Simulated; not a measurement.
# Se2Li4, PBE: a self-consistent calculation at fixed positions

Program: an electronic-structure code (development build), plane waves with its own PAW datasets. The cell is a slab in vacuum. It was generated, and needn't be a real material.

## Input

Lengths are in Å, energies in eV and positions fractional. Keys for the starting density, mixing and convergence are left out.

```yaml
crystal:
  lattice:
    - [4.131501, 0.0, 0.0]
    - [0.003113, 4.254493, 0.0]
    - [0.0, 0.0, 17.794416]
  atoms:
    - { symbol: Se, position: [0.420733, 0.673989, 0.136511] }
    - { symbol: Se, position: [0.933875, 0.191362, 0.306032] }
    - { symbol: Li, position: [0.387814, 0.078462, 0.058959] }
    - { symbol: Li, position: [0.884208, 0.597141, 0.197112] }
    - { symbol: Li, position: [0.928597, 0.633076, 0.03399] }
    - { symbol: Li, position: [0.393635, 0.070762, 0.224255] }
kpoints:
  mp_grid: { grid: [4, 4, 1], shift: [0.5, 0.0, 0.0] }
magnetization:
  spin_polarized: false
scf:
  occupations: { method: cold, width: 0.0147 }
  lower_state_search: "off"
hamiltonian:
  pseudopotentials: { kind: paw }
  xc: pbe
basis:
  ecutwfc: 420
```

## Result

- Free energy: -11759.7192 eV per cell, -1959.9532 eV per atom (its zero depends on the PAW datasets)
- Energy extrapolated to zero smearing: -11759.7192 eV per cell
- Valence electrons: 44
- k-points at the start of the run: 8
- Spin: not polarised

Electrons near each atom are the smooth valence density's integral over a sphere (radii in Å: Se 1.40, Li 1.40). The spheres may overlap, only waves up to 11 Å⁻¹ are summed, and the values aren't ionic charges.

| Atom | Electrons |
|---|---|
| Se 1 | 15.20 |
| Se 2 | 14.78 |
| Li 3 | 2.78 |
| Li 4 | 2.98 |
| Li 5 | 2.44 |
| Li 6 | 2.89 |

Long-wave Fourier components of the smooth valence density, as its integral over the cell times exp(-iG·r), in electrons:

| h k l | d, Å | Re | Im |
|---|---|---|---|
| 0 0 1 | 17.794 | 11.8 | -34.2 |
| 0 0 2 | 8.897 | -14.2 | -10.7 |
| 0 0 3 | 5.931 | 0.10 | -0.84 |
| 0 0 4 | 4.449 | -6.74 | -9.62 |
| 0 1 0 | 4.255 | -0.64 | 0.35 |
| 0 1 1 | 4.138 | -7.76 | 12.1 |
| 0 1 -1 | 4.138 | -3.00 | 13.0 |
| 1 0 0 | 4.131 | 0.53 | -1.39 |
| 1 0 1 | 4.024 | -10.9 | -8.04 |
| 1 0 -1 | 4.024 | -10.8 | -3.83 |
| 0 1 2 | 3.838 | 16.1 | 16.4 |
| 0 1 -2 | 3.838 | -22.0 | -0.46 |
| 1 0 2 | 3.747 | -15.5 | 14.9 |
| 1 0 -2 | 3.747 | 2.85 | -20.9 |

This state isn't known to be the ground state.
